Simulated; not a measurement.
# S8Rb2Er4Cu2, a composed functional: a self-consistent calculation at fixed positions

Program: an electronic-structure code (development build), plane waves with its own PAW datasets. The cell is a known structure type with other elements put in, at an estimated volume. It was generated, and needn't be a real material.

## Input

Lengths are in Å, energies in eV and positions fractional. Keys for the starting density, mixing and convergence are left out.

```yaml
crystal:
  lattice:
    - [3.982934, 0.0, 0.0]
    - [1.991467, -6.817362, 0.0]
    - [0.0, 0.0, -13.644496]
  atoms:
    - { symbol: S, position: [0.0, 0.0, 0.0] }
    - { symbol: S, position: [0.0, 0.0, 0.5] }
    - { symbol: Rb, position: [0.10667, 0.78666, 0.75] }
    - { symbol: Rb, position: [0.89333, 0.21334, 0.25] }
    - { symbol: Er, position: [0.3658, 0.2684, 0.93859] }
    - { symbol: Er, position: [0.6342, 0.7316, 0.43859] }
    - { symbol: Er, position: [0.6342, 0.7316, 0.06141] }
    - { symbol: Er, position: [0.3658, 0.2684, 0.56141] }
    - { symbol: S, position: [0.26115, 0.4777, 0.38859] }
    - { symbol: S, position: [0.73885, 0.5223, 0.88859] }
    - { symbol: S, position: [0.73885, 0.5223, 0.61141] }
    - { symbol: S, position: [0.26115, 0.4777, 0.11141] }
    - { symbol: S, position: [0.4255, 0.149, 0.75] }
    - { symbol: S, position: [0.5745, 0.851, 0.25] }
    - { symbol: Cu, position: [0.83517, 0.32966, 0.75] }
    - { symbol: Cu, position: [0.16483, 0.67034, 0.25] }
kpoints:
  mp_grid: { grid: [5, 3, 2], shift: [0.0, 0.5, 0.5] }
magnetization:
  spin_polarized: false
scf:
  occupations: { method: fermi_dirac, width: 0.0646 }
  lower_state_search: "off"
hamiltonian:
  pseudopotentials: { kind: paw }
  xc: { exchange: b88, correlation: none }
basis:
  ecutwfc: 420
```

## Result

- Free energy: -74821.2115 eV per cell, -4676.3257 eV per atom (its zero depends on the PAW datasets)
- Energy extrapolated to zero smearing: -74820.6445 eV per cell
- Valence electrons: 192
- k-points at the start of the run: 8
- Spin: not polarised

Electrons near each atom are the smooth valence density's integral over a sphere (radii in Å: S 1.32, Rb 1.40, Er 1.40, Cu 1.40). The spheres may overlap, only waves up to 11 Å⁻¹ are summed, and the values aren't ionic charges.

| Atom | Electrons |
|---|---|
| S 1 | 5.35 |
| S 2 | 5.35 |
| Rb 3 | 7.51 |
| Rb 4 | 7.51 |
| Er 5 | 19.96 |
| Er 6 | 19.96 |
| Er 7 | 19.96 |
| Er 8 | 19.96 |
| S 9 | 5.45 |
| S 10 | 5.45 |
| S 11 | 5.45 |
| S 12 | 5.45 |
| S 13 | 5.46 |
| S 14 | 5.46 |
| Cu 15 | 18.74 |
| Cu 16 | 18.74 |

Long-wave Fourier components of the smooth valence density, as its integral over the cell times exp(-iG·r), in electrons:

| h k l | d, Å | Re | Im |
|---|---|---|---|
| 0 0 2 | 6.822 | 9.73 | 0.00 |
| 0 1 0 | 6.817 | -26.9 | 0.00 |
| 0 1 1 | 6.098 | 52.1 | 0.00 |
| 0 1 -1 | 6.098 | -52.1 | 0.00 |
| 0 1 2 | 4.822 | 7.94 | 0.00 |
| 0 1 -2 | 4.822 | 7.94 | 0.00 |
| 1 0 0 | 3.823 | -19.4 | 0.00 |
| 1 1 0 | 3.823 | -19.4 | 0.00 |
| 0 1 3 | 3.784 | 34.8 | 0.00 |
| 0 1 -3 | 3.784 | -34.8 | 0.00 |
| 1 0 1 | 3.681 | -8.21 | 0.00 |
| 1 0 -1 | 3.681 | 8.21 | 0.00 |
| 1 1 1 | 3.681 | 8.21 | 0.00 |
| 1 1 -1 | 3.681 | -8.21 | 0.00 |

This state isn't known to be the ground state.
